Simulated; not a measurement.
# Sr4H8, r2SCAN: a self-consistent calculation at fixed positions

Program: an electronic-structure code (development build), plane waves with its own PAW datasets. The cell matches entry 1010560 of the Crystallography Open Database, at 0.981 times its volume per atom.

## Input

Lengths are in Å, energies in eV and positions fractional. Keys for the starting density, mixing and convergence are left out.

```yaml
crystal:
  lattice:
    - [6.324226, 0.0, 0.0]
    - [0.0, 7.297108, 0.0]
    - [0.0, 0.0, 3.850782]
  atoms:
    - { symbol: Sr, position: [0.01, 0.11, 0.25] }
    - { symbol: Sr, position: [0.99, 0.89, 0.75] }
    - { symbol: Sr, position: [0.51, 0.39, 0.25] }
    - { symbol: Sr, position: [0.49, 0.61, 0.75] }
    - { symbol: H, position: [0.01, 0.43, 0.25] }
    - { symbol: H, position: [0.99, 0.57, 0.75] }
    - { symbol: H, position: [0.51, 0.07, 0.25] }
    - { symbol: H, position: [0.49, 0.93, 0.75] }
    - { symbol: H, position: [0.246, 0.742, 0.25] }
    - { symbol: H, position: [0.754, 0.258, 0.75] }
    - { symbol: H, position: [0.746, 0.758, 0.25] }
    - { symbol: H, position: [0.254, 0.242, 0.75] }
kpoints:
  mp_grid: { grid: [3, 3, 5], shift: [0.0, 0.5, 0.0] }
magnetization:
  spin_polarized: false
scf:
  occupations: { method: fermi_dirac }
  lower_state_search: "off"
hamiltonian:
  pseudopotentials: { kind: paw }
  xc: r2scan
basis:
  ecutwfc: 500
```

## Result

- Free energy: -14339.2512 eV per cell, -1194.9376 eV per atom (its zero depends on the PAW datasets)
- Energy extrapolated to zero smearing: -14339.2392 eV per cell
- Valence electrons: 48
- k-points at the start of the run: 12
- Spin: not polarised

Electrons near each atom are the smooth valence density's integral over a sphere (radii in Å: Sr 1.40, H 0.66). The spheres may overlap, only waves up to 11 Å⁻¹ are summed, and the values aren't ionic charges.

| Atom | Electrons |
|---|---|
| Sr 1 | 8.29 |
| Sr 2 | 8.29 |
| Sr 3 | 8.29 |
| Sr 4 | 8.29 |
| H 5 | 0.56 |
| H 6 | 0.56 |
| H 7 | 0.56 |
| H 8 | 0.56 |
| H 9 | 0.59 |
| H 10 | 0.59 |
| H 11 | 0.59 |
| H 12 | 0.59 |

Long-wave Fourier components of the smooth valence density, as its integral over the cell times exp(-iG·r), in electrons:

| h k l | d, Å | Re | Im |
|---|---|---|---|
| 1 1 0 | 4.779 | 17.7 | 0.00 |
| 1 -1 0 | 4.779 | 17.7 | 0.00 |
| 0 2 0 | 3.649 | 2.96 | 0.00 |
| 0 1 1 | 3.406 | -11.4 | 0.00 |
| 0 1 -1 | 3.406 | 11.4 | 0.00 |
| 2 0 0 | 3.162 | 20.0 | 0.00 |
| 1 2 0 | 3.160 | -1.34 | 0.00 |
| 1 -2 0 | 3.160 | 1.34 | 0.00 |
| 1 1 1 | 2.998 | -0.53 | 0.00 |
| 1 1 -1 | 2.998 | 0.53 | 0.00 |
| 1 -1 1 | 2.998 | -0.53 | 0.00 |
| 1 -1 -1 | 2.998 | 0.53 | 0.00 |
| 2 1 0 | 2.901 | -1.52 | 0.00 |
| 2 -1 0 | 2.901 | 1.52 | 0.00 |

This state isn't known to be the ground state.
